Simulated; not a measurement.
# LuClO, r2SCAN: a self-consistent calculation at fixed positions

Program: an electronic-structure code (development build), plane waves with its own PAW datasets. The system is an isolated atom, molecule or cluster in a periodic box.

## Input

Lengths are in Å, energies in eV and positions fractional. Keys for the starting density, mixing and convergence are left out.

```yaml
crystal:
  lattice:
    - [9.752353, 0.0, 0.0]
    - [0.0, 12.104115, 0.0]
    - [0.0, 0.0, 11.490891]
  atoms:
    - { symbol: Lu, position: [0.48633108, 0.512574364, 0.508765912] }
    - { symbol: Cl, position: [0.571653195, 0.345121416, 0.363539201] }
    - { symbol: O, position: [0.428346805, 0.654878584, 0.636460799] }
kpoints:
  mp_grid: { grid: [1, 1, 1], shift: [0.0, 0.0, 0.0] }
magnetization:
  spin_polarized: false
scf:
  occupations: { method: fermi_dirac, width: 0.0728 }
  lower_state_search: "off"
hamiltonian:
  pseudopotentials: { kind: paw }
  xc: r2scan
basis:
  ecutwfc: 500
```

## Result

- Free energy: -16393.2483 eV per cell, -5464.4161 eV per atom (its zero depends on the PAW datasets)
- Energy extrapolated to zero smearing: -16393.2425 eV per cell
- Valence electrons: 38
- k-points at the start of the run: 1
- Spin: not polarised

Electrons near each atom are the smooth valence density's integral over a sphere (radii in Å: Lu 1.40, Cl 1.28, O 0.95). The spheres may overlap, only waves up to 11 Å⁻¹ are summed, and the values aren't ionic charges.

| Atom | Electrons |
|---|---|
| Lu 1 | 22.54 |
| Cl 2 | 6.15 |
| O 3 | 5.37 |

Long-wave Fourier components of the smooth valence density, as its integral over the cell times exp(-iG·r), in electrons:

| h k l | d, Å | Re | Im |
|---|---|---|---|
| 0 1 0 | 12.104 | -30.8 | 1.43 |
| 0 0 1 | 11.491 | -32.0 | 0.92 |
| 1 0 0 | 9.752 | -34.9 | -1.78 |
| 0 1 1 | 8.334 | 18.9 | -2.71 |
| 0 1 -1 | 8.334 | 35.7 | -0.50 |
| 1 1 0 | 7.594 | 33.6 | 0.28 |
| 1 -1 0 | 7.594 | 24.0 | 3.38 |
| 1 0 1 | 7.436 | 34.2 | 0.78 |
| 1 0 -1 | 7.436 | 25.5 | 2.88 |
| 1 1 1 | 6.336 | -24.2 | 0.94 |
| 1 1 -1 | 6.336 | -33.6 | -1.31 |
| 1 -1 1 | 6.336 | -32.3 | -2.32 |
| 1 -1 -1 | 6.336 | -13.1 | -4.63 |
| 0 2 0 | 6.052 | 16.9 | -3.32 |

This state isn't known to be the ground state.
